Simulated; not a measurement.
# NaO2Cu, B3LYP5: a self-consistent calculation at fixed positions

Program: an electronic-structure code (development build), plane waves with its own PAW datasets. The cell is strained, with displaced atoms. It was generated, and needn't be a real material.

## Input

Lengths are in Å, energies in eV and positions fractional. Keys for the starting density, mixing and convergence are left out.

```yaml
crystal:
  lattice:
    - [0.023007, 2.8708, 0.014976]
    - [3.167487, -1.408808, -0.055983]
    - [0.037744, 1.406366, -5.01383]
  atoms:
    - { symbol: Na, position: [0.565405, 0.500907, 0.471086] }
    - { symbol: O, position: [0.414131, 0.960919, 0.231438] }
    - { symbol: O, position: [0.609069, 0.090301, 0.80507] }
    - { symbol: Cu, position: [0.952826, 0.950203, 0.012784], spin: 1.0 }
kpoints:
  mp_grid: { grid: [4, 3, 2], shift: [0, 0, 0] }
magnetization:
  spin_polarized: true
scf:
  occupations: { method: fermi_dirac, width: 0.0296 }
hamiltonian:
  pseudopotentials: { kind: paw }
  xc: b3lyp5
basis:
  ecutwfc: 420
```

## Result

The hybrid ran on the mesh above. Its free energy and density were then corrected to a 7×6×4 mesh, by adding the change that a BLYP run showed between the two meshes.

- Free energy: -9253.0036 eV per cell, -2313.2509 eV per atom (its zero depends on the PAW datasets)
- Valence electrons: 40
- k-points at the start of the run: 14
- Spin: collinear, with every site's spin moment under 0.01 μB

Electrons near each atom are the smooth valence density's integral over a sphere (radii in Å: Na 1.40, O 0.95, Cu 1.40). The spheres may overlap, only waves up to 11 Å⁻¹ are summed, and the values aren't ionic charges.

| Atom | Electrons |
|---|---|
| Na 1 | 8.53 |
| O 2 | 5.79 |
| O 3 | 5.68 |
| Cu 4 | 20.13 |

Long-wave Fourier components of the smooth valence density, as its integral over the cell times exp(-iG·r), in electrons:

| h k l | d, Å | Re | Im |
|---|---|---|---|
| 0 0 1 | 5.020 | 11.6 | -3.05 |
| 0 1 0 | 3.178 | 15.6 | 3.21 |
| 0 1 1 | 2.711 | 24.3 | 2.87 |
| 0 1 -1 | 2.661 | 17.3 | 4.07 |
| 1 0 0 | 2.547 | 0.48 | 6.85 |
| 1 0 1 | 2.545 | 13.2 | 2.58 |
| 1 -1 0 | 2.528 | 11.2 | -3.35 |
| 0 0 2 | 2.510 | 11.8 | 1.69 |
| 1 -1 1 | 2.506 | 3.82 | 0.18 |
| 1 -1 -1 | 2.072 | 7.01 | 3.69 |
| 1 0 -1 | 2.071 | 17.9 | 1.30 |
| 1 0 2 | 2.067 | 9.02 | 0.94 |
| 1 -1 2 | 2.035 | 21.7 | -2.97 |
| 0 1 2 | 1.990 | 2.58 | 1.25 |

This state isn't known to be the ground state.
